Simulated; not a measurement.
# Cu4O4Rb4, PBE: a self-consistent calculation at fixed positions

Program: an electronic-structure code (development build), plane waves with its own PAW datasets. The cell is a known structure type with other elements put in, then strained and with its atoms displaced. It was generated, and needn't be a real material.

## Input

Lengths are in Å, energies in eV and positions fractional. Keys for the starting density, mixing and convergence are left out.

```yaml
crystal:
  lattice:
    - [-0.018469, 0.017422, 5.576828]
    - [5.125173, -5.030513, 2.756685]
    - [4.904853, 4.791725, -2.789339]
  atoms:
    - { symbol: Cu, position: [0.168484, 0.992793, 0.303902] }
    - { symbol: Cu, position: [0.159305, 0.692056, 0.9874] }
    - { symbol: Cu, position: [0.773918, 0.037473, 0.69357] }
    - { symbol: Cu, position: [0.871059, 0.275666, 0.027898] }
    - { symbol: O, position: [0.037037, 0.254574, 0.330624] }
    - { symbol: O, position: [0.274141, 0.656625, 0.251292] }
    - { symbol: O, position: [0.930419, 0.731996, 0.727878] }
    - { symbol: O, position: [0.713678, 0.264927, 0.682191] }
    - { symbol: Rb, position: [0.142701, 0.30187, 0.681711] }
    - { symbol: Rb, position: [0.525258, 0.296965, 0.305812] }
    - { symbol: Rb, position: [0.768707, 0.684066, 0.306954] }
    - { symbol: Rb, position: [0.474611, 0.702827, 0.679867] }
kpoints:
  mp_grid: { grid: [4, 3, 3], shift: [0.5, 0.5, 0.5] }
magnetization:
  spin_polarized: false
scf:
  occupations: { method: cold, width: 0.0657 }
  lower_state_search: "off"
hamiltonian:
  pseudopotentials: { kind: paw }
  xc: pbe
basis:
  ecutwfc: 420
```

## Result

- Free energy: -41837.4239 eV per cell, -3486.4520 eV per atom (its zero depends on the PAW datasets)
- Energy extrapolated to zero smearing: -41837.4239 eV per cell
- Valence electrons: 136
- k-points at the start of the run: 18
- Spin: not polarised

Electrons near each atom are the smooth valence density's integral over a sphere (radii in Å: Cu 1.40, O 0.95, Rb 1.40). The spheres may overlap, only waves up to 11 Å⁻¹ are summed, and the values aren't ionic charges.

| Atom | Electrons |
|---|---|
| Cu 1 | 18.38 |
| Cu 2 | 18.99 |
| Cu 3 | 19.09 |
| Cu 4 | 18.17 |
| O 5 | 5.57 |
| O 6 | 5.55 |
| O 7 | 5.57 |
| O 8 | 5.67 |
| Rb 9 | 7.52 |
| Rb 10 | 7.53 |
| Rb 11 | 7.49 |
| Rb 12 | 7.51 |

Long-wave Fourier components of the smooth valence density, as the integral over the cell of the density times exp(-iG·r), in electrons:

| h k l | d, Å | Re | Im |
|---|---|---|---|
| 0 1 0 | 7.193 | 11.5 | -5.52 |
| 0 0 1 | 6.855 | 5.63 | -2.09 |
| 0 1 1 | 5.011 | -17.2 | 6.88 |
| 0 1 -1 | 4.915 | -15.8 | 2.37 |
| 1 0 -1 | 4.886 | 45.1 | -1.40 |
| 1 0 0 | 4.863 | 32.1 | 2.24 |
| 1 1 0 | 4.860 | 35.4 | -0.03 |
| 1 1 -1 | 4.838 | 44.8 | 8.22 |
| 0 2 0 | 3.596 | -29.9 | -16.4 |
| 1 -1 -1 | 3.542 | -3.92 | 10.7 |
| 1 -1 0 | 3.516 | -19.6 | 10.8 |
| 1 2 0 | 3.512 | -12.9 | -6.05 |
| 1 2 -1 | 3.488 | -6.95 | -5.14 |
| 1 0 -2 | 3.449 | -12.6 | -7.50 |

This state isn't known to be the ground state.
